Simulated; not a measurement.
# C2H4, PBE: a self-consistent calculation at fixed positions

Program: an electronic-structure code (development build), plane waves with its own PAW datasets. The system is an isolated atom, molecule or cluster in a periodic box.

## Input

Lengths are in Å, energies in eV and positions fractional. Keys for the starting density, mixing and convergence are left out.

```yaml
crystal:
  lattice:
    - [10.406619, 0.0, 0.0]
    - [0.0, 9.600221, 0.0]
    - [0.0, 0.0, 9.324103]
  atoms:
    - { symbol: C, position: [0.56291122, 0.499436754, 0.510376917] }
    - { symbol: C, position: [0.435522934, 0.50179878, 0.4903966] }
    - { symbol: H, position: [0.616994661, 0.415176951, 0.458426573] }
    - { symbol: H, position: [0.611296556, 0.578454463, 0.572528268] }
    - { symbol: H, position: [0.38727982, 0.425893786, 0.427471732] }
    - { symbol: H, position: [0.383005339, 0.584823049, 0.53827302] }
kpoints:
  mp_grid: { grid: [1, 1, 1], shift: [0.0, 0.0, 0.0] }
magnetization:
  spin_polarized: false
scf:
  occupations: { method: fixed }
  lower_state_search: "off"
hamiltonian:
  pseudopotentials: { kind: paw }
  xc: pbe
basis:
  ecutwfc: 420
```

## Result

- Free energy: -565.2993 eV per cell, -94.2166 eV per atom (its zero depends on the PAW datasets)
- Valence electrons: 12
- k-points at the start of the run: 1
- Spin: not polarised

Electrons near each atom are the smooth valence density's integral over a sphere (radii in Å: C 1.06, H 0.66). The spheres may overlap, only waves up to 11 Å⁻¹ are summed, and the values aren't ionic charges.

| Atom | Electrons |
|---|---|
| C 1 | 4.55 |
| C 2 | 4.61 |
| H 3 | 0.86 |
| H 4 | 0.88 |
| H 5 | 0.90 |
| H 6 | 0.90 |

Long-wave Fourier components of the smooth valence density, as its integral over the cell times exp(-iG·r), in electrons:

| h k l | d, Å | Re | Im |
|---|---|---|---|
| 1 0 0 | 10.407 | -9.97 | -0.04 |
| 0 1 0 | 9.600 | -11.0 | 0.05 |
| 0 0 1 | 9.324 | -11.1 | 0.00 |
| 1 1 0 | 7.056 | 9.24 | 0.00 |
| 1 -1 0 | 7.056 | 9.05 | 0.09 |
| 1 0 1 | 6.944 | 8.86 | 0.04 |
| 1 0 -1 | 6.944 | 9.60 | 0.05 |
| 0 1 1 | 6.689 | 9.64 | -0.05 |
| 0 1 -1 | 6.689 | 10.6 | -0.05 |
| 1 1 1 | 5.627 | -7.91 | -0.01 |
| 1 1 -1 | 5.627 | -9.30 | 0.00 |
| 1 -1 1 | 5.627 | -8.37 | -0.07 |
| 1 -1 -1 | 5.627 | -8.34 | -0.10 |
| 2 0 0 | 5.203 | 5.22 | 0.05 |

This state isn't known to be the ground state.
